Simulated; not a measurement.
# TiRb2Cl6, r2SCAN: a self-consistent calculation at fixed positions

Program: an electronic-structure code (development build), plane waves with its own PAW datasets. The cell matches entry 1010193 of the Crystallography Open Database, at 1.032 times its volume per atom.

## Input

Lengths are in Å, energies in eV and positions fractional. Keys for the starting density, mixing and convergence are left out.

```yaml
crystal:
  lattice:
    - [0.0, 5.013986, 5.013986]
    - [5.013986, 0.0, 5.013986]
    - [5.013986, 5.013986, 0.0]
  atoms:
    - { symbol: Ti, position: [0.0, 0.0, 0.0] }
    - { symbol: Rb, position: [0.25, 0.25, 0.25] }
    - { symbol: Rb, position: [0.75, 0.75, 0.75] }
    - { symbol: Cl, position: [0.765, 0.235, 0.235] }
    - { symbol: Cl, position: [0.235, 0.765, 0.235] }
    - { symbol: Cl, position: [0.235, 0.765, 0.765] }
    - { symbol: Cl, position: [0.765, 0.235, 0.765] }
    - { symbol: Cl, position: [0.235, 0.235, 0.765] }
    - { symbol: Cl, position: [0.765, 0.765, 0.235] }
kpoints:
  mp_grid: { grid: [3, 3, 3], shift: [0.0, 0.0, 0.0] }
magnetization:
  spin_polarized: false
scf:
  occupations: { method: cold, width: 0.0169 }
  lower_state_search: "off"
hamiltonian:
  pseudopotentials: { kind: paw }
  xc: r2scan
basis:
  ecutwfc: 500
```

## Result

- Free energy: -15580.5488 eV per cell, -1731.1721 eV per atom (its zero depends on the PAW datasets)
- Energy extrapolated to zero smearing: -15580.5488 eV per cell
- Valence electrons: 72
- k-points at the start of the run: 4
- Spin: not polarised

Electrons near each atom are the smooth valence density's integral over a sphere (radii in Å: Ti 1.40, Rb 1.40, Cl 1.28). The spheres may overlap, only waves up to 11 Å⁻¹ are summed, and the values aren't ionic charges.

| Atom | Electrons |
|---|---|
| Ti 1 | 10.97 |
| Rb 2 | 7.44 |
| Rb 3 | 7.44 |
| Cl 4 | 6.24 |
| Cl 5 | 6.24 |
| Cl 6 | 6.24 |
| Cl 7 | 6.24 |
| Cl 8 | 6.24 |
| Cl 9 | 6.24 |

Long-wave Fourier components of the smooth valence density, as its integral over the cell times exp(-iG·r), in electrons:

| h k l | d, Å | Re | Im |
|---|---|---|---|
| 0 0 1 | 5.790 | 13.3 | 0.00 |
| 0 1 0 | 5.790 | 13.3 | 0.00 |
| 1 0 0 | 5.790 | 13.3 | 0.00 |
| 1 1 1 | 5.790 | 13.3 | 0.00 |
| 0 1 1 | 5.014 | 7.80 | 0.00 |
| 1 0 1 | 5.014 | 7.80 | 0.00 |
| 1 1 0 | 5.014 | 7.80 | 0.00 |
| 0 1 -1 | 3.545 | 9.64 | 0.00 |
| 1 0 -1 | 3.545 | 9.64 | 0.00 |
| 1 1 2 | 3.545 | 9.64 | 0.00 |
| 1 -1 0 | 3.545 | 9.64 | 0.00 |
| 1 2 1 | 3.545 | 9.64 | 0.00 |
| 2 1 1 | 3.545 | 9.64 | 0.00 |
| 0 1 2 | 3.023 | 6.45 | 0.00 |

This state isn't known to be the ground state.
